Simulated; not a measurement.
# Rh3BZr, BLYP +U: a self-consistent calculation at fixed positions

Program: an electronic-structure code (development build), plane waves with its own PAW datasets. The cell is a known structure type with other elements put in, at an estimated volume. It was generated, and needn't be a real material.

## Input

Lengths are in Å, energies in eV and positions fractional. Keys for the starting density, mixing and convergence are left out.

```yaml
crystal:
  lattice:
    - [3.95565432, 0.0, 0.0]
    - [0.0, 3.95565432, 0.0]
    - [0.0, 0.0, 3.95565432]
  atoms:
    - { symbol: Rh, position: [0.0, 0.5, 0.5], spin: 1.0 }
    - { symbol: Rh, position: [0.5, 0.0, 0.5], spin: 1.0 }
    - { symbol: Rh, position: [0.5, 0.5, 0.0], spin: 1.0 }
    - { symbol: B, position: [0.5, 0.5, 0.5], spin: 0.0 }
    - { symbol: Zr, position: [0.0, 0.0, 0.0], spin: 0.0 }
kpoints:
  mp_grid: { grid: [5, 5, 5], shift: [0.0, 0.0, 0.0] }
magnetization:
  spin_polarized: true
scf:
  occupations: { method: fermi_dirac }
  lower_state_search: "off"
hamiltonian:
  pseudopotentials: { kind: paw }
  xc: blyp
  hubbard:
    projectors: all-electron-ortho-atomic
    sites: [{ species: Rh, l: d, u_eff: 3.65 }]
basis:
  ecutwfc: 420
```

## Result

- Free energy: -23598.8605 eV per cell, -4719.7721 eV per atom (its zero depends on the PAW datasets)
- Energy extrapolated to zero smearing: -23598.8555 eV per cell
- Valence electrons: 66
- k-points at the start of the run: 10
- Spin: collinear, with every site's spin moment under 0.01 μB

Electrons near each atom are the smooth valence density's integral over a sphere (radii in Å: Rh 1.40, B 1.15, Zr 1.40). The spheres may overlap, only waves up to 11 Å⁻¹ are summed, and the values aren't ionic charges.

| Atom | Electrons |
|---|---|
| Rh 1 | 17.03 |
| Rh 2 | 17.03 |
| Rh 3 | 17.03 |
| B 4 | 4.05 |
| Zr 5 | 10.10 |

Long-wave Fourier components of the smooth valence density, as its integral over the cell times exp(-iG·r), in electrons:

| h k l | d, Å | Re | Im |
|---|---|---|---|
| 0 0 1 | 3.956 | -7.20 | 0.00 |
| 0 1 0 | 3.956 | -7.20 | 0.00 |
| 1 0 0 | 3.956 | -7.20 | 0.00 |
| 0 1 1 | 2.797 | -3.60 | 0.00 |
| 0 1 -1 | 2.797 | -3.60 | 0.00 |
| 1 0 1 | 2.797 | -3.60 | 0.00 |
| 1 0 -1 | 2.797 | -3.60 | 0.00 |
| 1 1 0 | 2.797 | -3.60 | 0.00 |
| 1 -1 0 | 2.797 | -3.60 | 0.00 |
| 1 1 1 | 2.284 | 27.5 | 0.00 |
| 1 1 -1 | 2.284 | 27.5 | 0.00 |
| 1 -1 1 | 2.284 | 27.5 | 0.00 |
| 1 -1 -1 | 2.284 | 27.5 | 0.00 |
| 0 0 2 | 1.978 | 23.3 | 0.00 |

This state isn't known to be the ground state.
